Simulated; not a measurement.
# O10Mo2V2, r2SCAN: a self-consistent calculation at fixed positions

Program: an electronic-structure code (development build), plane waves with its own PAW datasets. The cell matches entry 1535988 of the Crystallography Open Database, at 1.032 times its volume per atom.

## Input

Lengths are in Å, energies in eV and positions fractional. Keys for the starting density, mixing and convergence are left out.

```yaml
crystal:
  lattice:
    - [6.67868875, 0.0, 0.0]
    - [0.0, 6.67868875, 0.0]
    - [0.0, 0.0, 4.3103508]
  atoms:
    - { symbol: O, position: [0.25, 0.25, 0.2327] }
    - { symbol: O, position: [0.75, 0.75, 0.7673] }
    - { symbol: O, position: [0.7034, 0.4623, 0.2597] }
    - { symbol: O, position: [0.0377, 0.7034, 0.2597] }
    - { symbol: O, position: [0.7966, 0.0377, 0.2597] }
    - { symbol: O, position: [0.4623, 0.7966, 0.2597] }
    - { symbol: O, position: [0.2966, 0.5377, 0.7403] }
    - { symbol: O, position: [0.9623, 0.2966, 0.7403] }
    - { symbol: O, position: [0.2034, 0.9623, 0.7403] }
    - { symbol: O, position: [0.5377, 0.2034, 0.7403] }
    - { symbol: Mo, position: [0.25, 0.75, 0.5] }
    - { symbol: Mo, position: [0.75, 0.25, 0.5] }
    - { symbol: V, position: [0.25, 0.25, 0.8395] }
    - { symbol: V, position: [0.75, 0.75, 0.1605] }
kpoints:
  mp_grid: { grid: [3, 3, 4], shift: [0.0, 0.0, 0.0] }
magnetization:
  spin_polarized: false
scf:
  occupations: { method: cold, width: 0.1502 }
  lower_state_search: "off"
hamiltonian:
  pseudopotentials: { kind: paw }
  xc: r2scan
basis:
  ecutwfc: 500
```

## Result

- Free energy: -21460.2360 eV per cell, -1532.8740 eV per atom (its zero depends on the PAW datasets)
- Energy extrapolated to zero smearing: -21460.2374 eV per cell
- Valence electrons: 114
- k-points at the start of the run: 9
- Spin: not polarised

Electrons near each atom are the smooth valence density's integral over a sphere (radii in Å: O 0.95, Mo 1.40, V 1.40). The spheres may overlap, only waves up to 11 Å⁻¹ are summed, and the values aren't ionic charges.

| Atom | Electrons |
|---|---|
| O 1 | 5.62 |
| O 2 | 5.62 |
| O 3 | 5.76 |
| O 4 | 5.76 |
| O 5 | 5.76 |
| O 6 | 5.76 |
| O 7 | 5.76 |
| O 8 | 5.76 |
| O 9 | 5.76 |
| O 10 | 5.76 |
| Mo 11 | 14.15 |
| Mo 12 | 14.15 |
| V 13 | 13.08 |
| V 14 | 13.08 |

Long-wave Fourier components of the smooth valence density, as its integral over the cell times exp(-iG·r), in electrons:

| h k l | d, Å | Re | Im |
|---|---|---|---|
| 1 1 0 | 4.723 | -0.95 | 0.00 |
| 1 -1 0 | 4.723 | 0.95 | 0.00 |
| 0 0 1 | 4.310 | -10.4 | 0.00 |
| 0 1 1 | 3.622 | 19.8 | 0.00 |
| 0 1 -1 | 3.622 | -19.8 | 0.00 |
| 1 0 1 | 3.622 | 19.8 | 0.00 |
| 1 0 -1 | 3.622 | -19.8 | 0.00 |
| 0 2 0 | 3.339 | -42.1 | 0.00 |
| 2 0 0 | 3.339 | -42.1 | 0.00 |
| 1 1 1 | 3.184 | -26.4 | 0.00 |
| 1 1 -1 | 3.184 | -26.4 | 0.00 |
| 1 -1 1 | 3.184 | 26.4 | 0.00 |
| 1 -1 -1 | 3.184 | 26.4 | 0.00 |
| 0 2 1 | 2.640 | 4.06 | 0.00 |

This state isn't known to be the ground state.
